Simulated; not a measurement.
# K2Cr2O8, a composed functional: a self-consistent calculation at fixed positions

Program: an electronic-structure code (development build), plane waves with its own PAW datasets. The cell is a known structure type with other elements put in, at an estimated volume. It was generated, and needn't be a real material.

## Input

Lengths are in Å, energies in eV and positions fractional. Keys for the starting density, mixing and convergence are left out.

```yaml
crystal:
  lattice:
    - [-3.644238, 3.644238, 3.19369]
    - [3.644238, -3.644238, 3.19369]
    - [3.644238, 3.644238, -3.19369]
  atoms:
    - { symbol: K, position: [0.0, 0.0, 0.0] }
    - { symbol: K, position: [0.75, 0.25, 0.5] }
    - { symbol: Cr, position: [0.5, 0.5, 0.0] }
    - { symbol: Cr, position: [0.25, 0.75, 0.5] }
    - { symbol: O, position: [0.514, 0.332, 0.182] }
    - { symbol: O, position: [0.082, 0.4, 0.318] }
    - { symbol: O, position: [0.15, 0.332, 0.818] }
    - { symbol: O, position: [0.082, 0.764, 0.682] }
    - { symbol: O, position: [0.236, 0.918, 0.318] }
    - { symbol: O, position: [0.668, 0.486, 0.818] }
    - { symbol: O, position: [0.6, 0.918, 0.682] }
    - { symbol: O, position: [0.668, 0.85, 0.182] }
kpoints:
  mp_grid: { grid: [4, 4, 4], shift: [0.5, 0.5, 0.5] }
magnetization:
  spin_polarized: false
scf:
  occupations: { method: fermi_dirac }
  lower_state_search: "off"
hamiltonian:
  pseudopotentials: { kind: paw }
  xc: { exchange: b88, correlation: lda }
basis:
  ecutwfc: 420
```

## Result

- Free energy: -14553.4031 eV per cell, -1212.7836 eV per atom (its zero depends on the PAW datasets)
- Energy extrapolated to zero smearing: -14553.2187 eV per cell
- Valence electrons: 94
- k-points at the start of the run: 11
- Spin: not polarised

Electrons near each atom are the smooth valence density's integral over a sphere (radii in Å: K 1.40, Cr 1.40, O 0.95). The spheres may overlap, only waves up to 11 Å⁻¹ are summed, and the values aren't ionic charges.

| Atom | Electrons |
|---|---|
| K 1 | 8.12 |
| K 2 | 8.12 |
| Cr 3 | 15.92 |
| Cr 4 | 15.92 |
| O 5 | 5.59 |
| O 6 | 5.59 |
| O 7 | 5.59 |
| O 8 | 5.59 |
| O 9 | 5.59 |
| O 10 | 5.59 |
| O 11 | 5.59 |
| O 12 | 5.59 |

Long-wave Fourier components of the smooth valence density, as its integral over the cell times exp(-iG·r), in electrons:

| h k l | d, Å | Re | Im |
|---|---|---|---|
| 0 1 0 | 4.804 | -6.49 | 6.49 |
| 0 1 -1 | 4.804 | -6.49 | -6.49 |
| 1 0 0 | 4.804 | -6.49 | -6.49 |
| 1 0 -1 | 4.804 | -6.49 | 6.49 |
| 1 -1 1 | 3.644 | 39.0 | 0.00 |
| 1 -1 -1 | 3.644 | 39.0 | 0.00 |
| 0 1 1 | 2.903 | -11.1 | -11.1 |
| 0 1 -2 | 2.903 | -11.1 | 11.1 |
| 1 0 1 | 2.903 | -11.1 | 11.1 |
| 1 0 -2 | 2.903 | -11.1 | -11.1 |
| 1 -2 0 | 2.903 | -11.1 | 11.1 |
| 1 -2 1 | 2.903 | -11.1 | -11.1 |
| 2 -1 0 | 2.903 | -11.1 | 11.1 |
| 2 -1 -1 | 2.903 | -11.1 | -11.1 |

This state isn't known to be the ground state.
